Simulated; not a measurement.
# TaCuN2, PBE +U with spin-orbit coupling: a self-consistent calculation at fixed positions

Program: an electronic-structure code (development build), plane waves with its own PAW datasets. The cell is strained, with displaced atoms. It was generated, and needn't be a real material.

## Input

Lengths are in Å, energies in eV and positions fractional. Keys for the starting density, mixing and convergence are left out.

```yaml
crystal:
  lattice:
    - [3.176843, -0.000284, -0.00235]
    - [-1.588668, 2.742355, 0.002268]
    - [-0.004191, -1.8258, 5.895345]
  atoms:
    - { symbol: Ta, position: [0.482588, 0.984383, 0.486794] }
    - { symbol: Cu, position: [0.019494, 0.01619, 0.000715], spin: 1, spin_axis: [-0.00068, -0.29584, 0.95524] }
    - { symbol: "N", position: [0.081181, 0.196989, 0.356675] }
    - { symbol: "N", position: [0.939314, 0.781289, 0.644271] }
kpoints:
  mp_grid: { grid: [7, 7, 3], shift: [0.0, 0.0, 0.5] }
magnetization:
  noncollinear: true
  spin_orbit: true
scf:
  occupations: { method: gaussian, width: 0.2358 }
hamiltonian:
  pseudopotentials: { kind: paw_fr }
  xc: pbe
  hubbard:
    projectors: all-electron-ortho-atomic
    sites: [{ species: Cu, l: d, u_eff: 2.79 }]
basis:
  ecutwfc: 420
```

## Result

- Free energy: -17348.3731 eV per cell, -4337.0933 eV per atom (its zero depends on the PAW datasets)
- Energy extrapolated to zero smearing: -17348.3731 eV per cell
- Valence electrons: 42
- k-points at the start of the run: 147
- Spin: spinor wavefunctions, with every site's spin moment under 0.01 μB

Electrons near each atom are the smooth valence density's integral over a sphere (radii in Å: Ta 1.40, Cu 1.40, N 1.02). The spheres may overlap, only waves up to 11 Å⁻¹ are summed, and the values aren't ionic charges.

| Atom | Electrons |
|---|---|
| Ta 1 | 12.12 |
| Cu 2 | 18.37 |
| N 3 | 5.23 |
| N 4 | 5.12 |

Eigenvalues of the Hubbard occupation matrices (spin and orbital together):

- Cu 2 3d: 0.92 0.92 0.99 0.99 0.99 0.99 1.00 1.00 1.00 1.00

Long-wave Fourier components of the smooth valence density, as its integral over the cell times exp(-iG·r), in electrons:

| h k l | d, Å | Re | Im |
|---|---|---|---|
| 0 0 1 | 5.896 | 1.38 | -0.90 |
| 0 0 2 | 2.948 | 19.1 | 0.95 |
| 1 -1 0 | 2.717 | 12.3 | -0.92 |
| 1 0 0 | 2.716 | 13.9 | -2.72 |
| 0 1 -1 | 2.709 | 11.9 | -1.14 |
| 1 0 -1 | 2.626 | 17.6 | -1.34 |
| 1 -1 1 | 2.624 | 20.2 | 0.00 |
| 0 1 0 | 2.620 | 20.6 | -0.75 |
| 1 -1 -1 | 2.337 | 12.1 | 0.19 |
| 1 0 1 | 2.334 | 12.4 | -0.41 |
| 0 1 -2 | 2.330 | 11.9 | -1.88 |
| 1 0 -2 | 2.171 | 5.01 | -0.97 |
| 1 -1 2 | 2.169 | 3.80 | -0.49 |
| 0 1 1 | 2.168 | 3.53 | -2.33 |

This state isn't known to be the ground state.
